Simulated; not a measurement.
# Li2Be2B2In6, PBE: a self-consistent calculation at fixed positions

Program: an electronic-structure code (development build), plane waves with its own PAW datasets. The cell is a known structure type with other elements put in, at an estimated volume. It was generated, and needn't be a real material.

## Input

Lengths are in Å, energies in eV and positions fractional. Keys for the starting density, mixing and convergence are left out.

```yaml
crystal:
  lattice:
    - [5.839354, 0.0, 0.0]
    - [2.865891, 5.174455, 0.0]
    - [2.297835, 1.883009, 6.821062]
  atoms:
    - { symbol: Li, position: [0.7419, 0.1288, 0.1632] }
    - { symbol: Li, position: [0.2581, 0.8712, 0.8368] }
    - { symbol: Be, position: [0.3572, 0.7275, 0.3424] }
    - { symbol: Be, position: [0.6428, 0.2725, 0.6576] }
    - { symbol: B, position: [0.0705, 0.403, 0.2692] }
    - { symbol: B, position: [0.9295, 0.597, 0.7308] }
    - { symbol: In, position: [0.1246, 0.688, 0.20826] }
    - { symbol: In, position: [0.8754, 0.312, 0.79174] }
    - { symbol: In, position: [0.3294, 0.0983, 0.2598] }
    - { symbol: In, position: [0.6706, 0.9017, 0.7402] }
    - { symbol: In, position: [0.2565, 0.5768, 0.66029] }
    - { symbol: In, position: [0.7435, 0.4232, 0.33971] }
kpoints:
  mp_grid: { grid: [4, 4, 3], shift: [0.5, 0.5, 0.5] }
magnetization:
  spin_polarized: false
scf:
  occupations: { method: cold, width: 0.1154 }
  lower_state_search: "off"
hamiltonian:
  pseudopotentials: { kind: paw }
  xc: pbe
basis:
  ecutwfc: 420
```

## Result

- Free energy: -34465.8708 eV per cell, -2872.1559 eV per atom (its zero depends on the PAW datasets)
- Energy extrapolated to zero smearing: -34465.8691 eV per cell
- Valence electrons: 94
- k-points at the start of the run: 24
- Spin: not polarised

Electrons near each atom are the smooth valence density's integral over a sphere (radii in Å: Li 1.40, Be 1.31, B 1.15, In 1.40). The spheres may overlap, only waves up to 11 Å⁻¹ are summed, and the values aren't ionic charges.

| Atom | Electrons |
|---|---|
| Li 1 | 2.98 |
| Li 2 | 2.98 |
| Be 3 | 3.08 |
| Be 4 | 3.08 |
| B 5 | 4.41 |
| B 6 | 4.41 |
| In 7 | 12.21 |
| In 8 | 12.21 |
| In 9 | 12.24 |
| In 10 | 12.24 |
| In 11 | 12.23 |
| In 12 | 12.23 |

Long-wave Fourier components of the smooth valence density, as its integral over the cell times exp(-iG·r), in electrons:

| h k l | d, Å | Re | Im |
|---|---|---|---|
| 0 0 1 | 6.821 | -7.43 | 0.00 |
| 1 0 0 | 5.043 | 6.39 | 0.00 |
| 0 1 0 | 4.988 | -10.5 | 0.00 |
| 1 1 1 | 4.832 | -6.16 | 0.00 |
| 0 1 1 | 4.660 | 4.09 | 0.00 |
| 1 1 0 | 4.652 | 0.49 | 0.00 |
| 1 0 1 | 4.404 | -8.85 | 0.00 |
| 1 0 -1 | 3.778 | 16.9 | 0.00 |
| 0 1 -1 | 3.596 | 12.0 | 0.00 |
| 1 1 2 | 3.483 | 33.1 | 0.00 |
| 0 0 2 | 3.410 | -44.3 | 0.00 |
| 1 1 -1 | 3.287 | 2.72 | 0.00 |
| 0 1 2 | 3.247 | 12.0 | 0.00 |
| 1 0 2 | 3.060 | -17.0 | 0.00 |

This state isn't known to be the ground state.
